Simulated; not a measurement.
# Pd3Gd3Zn3, r2SCAN: a self-consistent calculation at fixed positions

Program: an electronic-structure code (development build), plane waves with its own PAW datasets. The cell is a known structure type with other elements put in, then strained and with its atoms displaced. It was generated, and needn't be a real material.

## Input

Lengths are in Å, energies in eV and positions fractional. Keys for the starting density, mixing and convergence are left out.

```yaml
crystal:
  lattice:
    - [7.065248, 0.086923, -0.191517]
    - [-3.457347, 6.37163, 0.144318]
    - [-0.103175, 0.030207, 3.838763]
  atoms:
    - { symbol: Pd, position: [0.338319, 0.707725, 0.510394] }
    - { symbol: Pd, position: [0.681642, 0.312483, 0.523815] }
    - { symbol: Gd, position: [0.384212, 0.977535, 0.019878] }
    - { symbol: Gd, position: [0.568304, 0.572791, 0.995413] }
    - { symbol: Gd, position: [0.027799, 0.396549, 0.994879] }
    - { symbol: Pd, position: [0.98684, 0.99244, 0.946322] }
    - { symbol: Zn, position: [0.758352, 0.958883, 0.457818] }
    - { symbol: Zn, position: [0.252305, 0.263456, 0.531319] }
    - { symbol: Zn, position: [0.999956, 0.706078, 0.563599] }
kpoints:
  mp_grid: { grid: [3, 3, 5], shift: [0.5, 0.5, 0.5] }
magnetization:
  spin_polarized: false
scf:
  occupations: { method: fermi_dirac }
  lower_state_search: standard
hamiltonian:
  pseudopotentials: { kind: paw }
  xc: r2scan
basis:
  ecutwfc: 500
```

## Result

- Free energy: -58954.0413 eV per cell, -6550.4490 eV per atom (its zero depends on the PAW datasets)
- Energy extrapolated to zero smearing: -58953.8382 eV per cell
- Valence electrons: 144
- k-points at the start of the run: 23
- Spin: not polarised

Electrons near each atom are the smooth valence density's integral over a sphere (radii in Å: Pd 1.40, Gd 1.40, Zn 1.40). The spheres may overlap, only waves up to 11 Å⁻¹ are summed, and the values aren't ionic charges.

| Atom | Electrons |
|---|---|
| Pd 1 | 17.64 |
| Pd 2 | 17.37 |
| Gd 3 | 16.00 |
| Gd 4 | 15.90 |
| Gd 5 | 15.96 |
| Pd 6 | 17.52 |
| Zn 7 | 11.46 |
| Zn 8 | 11.36 |
| Zn 9 | 11.44 |

Long-wave Fourier components of the smooth valence density, as its integral over the cell times exp(-iG·r), in electrons:

| h k l | d, Å | Re | Im |
|---|---|---|---|
| 0 1 0 | 6.413 | 1.47 | 3.50 |
| 1 0 0 | 6.248 | 1.79 | -4.26 |
| 1 -1 0 | 6.119 | -2.53 | 4.43 |
| 0 0 1 | 3.834 | -4.01 | 9.81 |
| 1 1 0 | 3.697 | 14.7 | -6.98 |
| 1 -2 0 | 3.617 | 12.7 | 0.41 |
| 2 -1 0 | 3.528 | 13.3 | 11.4 |
| 1 -1 -1 | 3.332 | 9.07 | -1.79 |
| 1 0 -1 | 3.328 | 5.87 | -11.7 |
| 0 1 1 | 3.315 | 6.58 | -3.84 |
| 0 1 -1 | 3.267 | 6.47 | 0.40 |
| 1 0 1 | 3.211 | 9.07 | 3.08 |
| 0 2 0 | 3.207 | 4.92 | 9.91 |
| 1 -1 1 | 3.172 | 18.5 | 5.37 |

This state isn't known to be the ground state.
